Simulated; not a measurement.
# Yb2Ni2Be4, a composed functional: a self-consistent calculation at fixed positions

Program: an electronic-structure code (development build), plane waves with its own PAW datasets. The cell is a known structure type with other elements put in, at an estimated volume. It was generated, and needn't be a real material.

## Input

Lengths are in Å, energies in eV and positions fractional. Keys for the starting density, mixing and convergence are left out.

```yaml
crystal:
  lattice:
    - [3.80209, 0.0, 0.0]
    - [1.901045, -4.653094, 0.0]
    - [0.0, 0.0, -6.421826]
  atoms:
    - { symbol: Yb, position: [0.4359, 0.1282, 0.75] }
    - { symbol: Yb, position: [0.5641, 0.8718, 0.25] }
    - { symbol: Ni, position: [0.7144, 0.5712, 0.75] }
    - { symbol: Ni, position: [0.2856, 0.4288, 0.25] }
    - { symbol: Be, position: [0.151, 0.698, 0.946] }
    - { symbol: Be, position: [0.849, 0.302, 0.446] }
    - { symbol: Be, position: [0.849, 0.302, 0.054] }
    - { symbol: Be, position: [0.151, 0.698, 0.554] }
kpoints:
  mp_grid: { grid: [5, 4, 3], shift: [0.5, 0.0, 0.0] }
magnetization:
  spin_polarized: false
scf:
  occupations: { method: fermi_dirac, width: 0.01 }
  lower_state_search: "off"
hamiltonian:
  pseudopotentials: { kind: paw }
  xc:
    exchange: { pbe: { weight: 1.0, kappa: 0.849, mu: 0.2126 } }
    correlation: lda
basis:
  ecutwfc: 420
```

## Result

- Free energy: -39856.5477 eV per cell, -4982.0685 eV per atom (its zero depends on the PAW datasets)
- Energy extrapolated to zero smearing: -39856.5466 eV per cell
- Valence electrons: 92
- k-points at the start of the run: 22
- Spin: not polarised

Electrons near each atom are the smooth valence density's integral over a sphere (radii in Å: Yb 1.40, Ni 1.38, Be 1.31). The spheres may overlap, only waves up to 11 Å⁻¹ are summed, and the values aren't ionic charges.

| Atom | Electrons |
|---|---|
| Yb 1 | 22.20 |
| Yb 2 | 22.20 |
| Ni 3 | 17.89 |
| Ni 4 | 17.89 |
| Be 5 | 1.89 |
| Be 6 | 1.89 |
| Be 7 | 1.89 |
| Be 8 | 1.89 |

Long-wave Fourier components of the smooth valence density, as its integral over the cell times exp(-iG·r), in electrons:

| h k l | d, Å | Re | Im |
|---|---|---|---|
| 0 1 0 | 4.653 | -2.59 | 0.00 |
| 0 1 1 | 3.768 | 12.5 | 0.00 |
| 0 1 -1 | 3.768 | -12.5 | 0.00 |
| 1 0 0 | 3.520 | -37.4 | 0.00 |
| 1 1 0 | 3.520 | -37.5 | 0.00 |
| 0 0 2 | 3.211 | -60.2 | 0.00 |
| 1 0 1 | 3.087 | -13.2 | 0.00 |
| 1 0 -1 | 3.087 | 13.2 | 0.00 |
| 1 1 1 | 3.087 | 13.2 | 0.00 |
| 1 1 -1 | 3.087 | -13.2 | 0.00 |
| 0 1 2 | 2.643 | 1.62 | 0.00 |
| 0 1 -2 | 2.643 | 1.62 | 0.00 |
| 1 2 0 | 2.404 | 4.03 | 0.00 |
| 1 -1 0 | 2.404 | 4.02 | 0.00 |

This state isn't known to be the ground state.
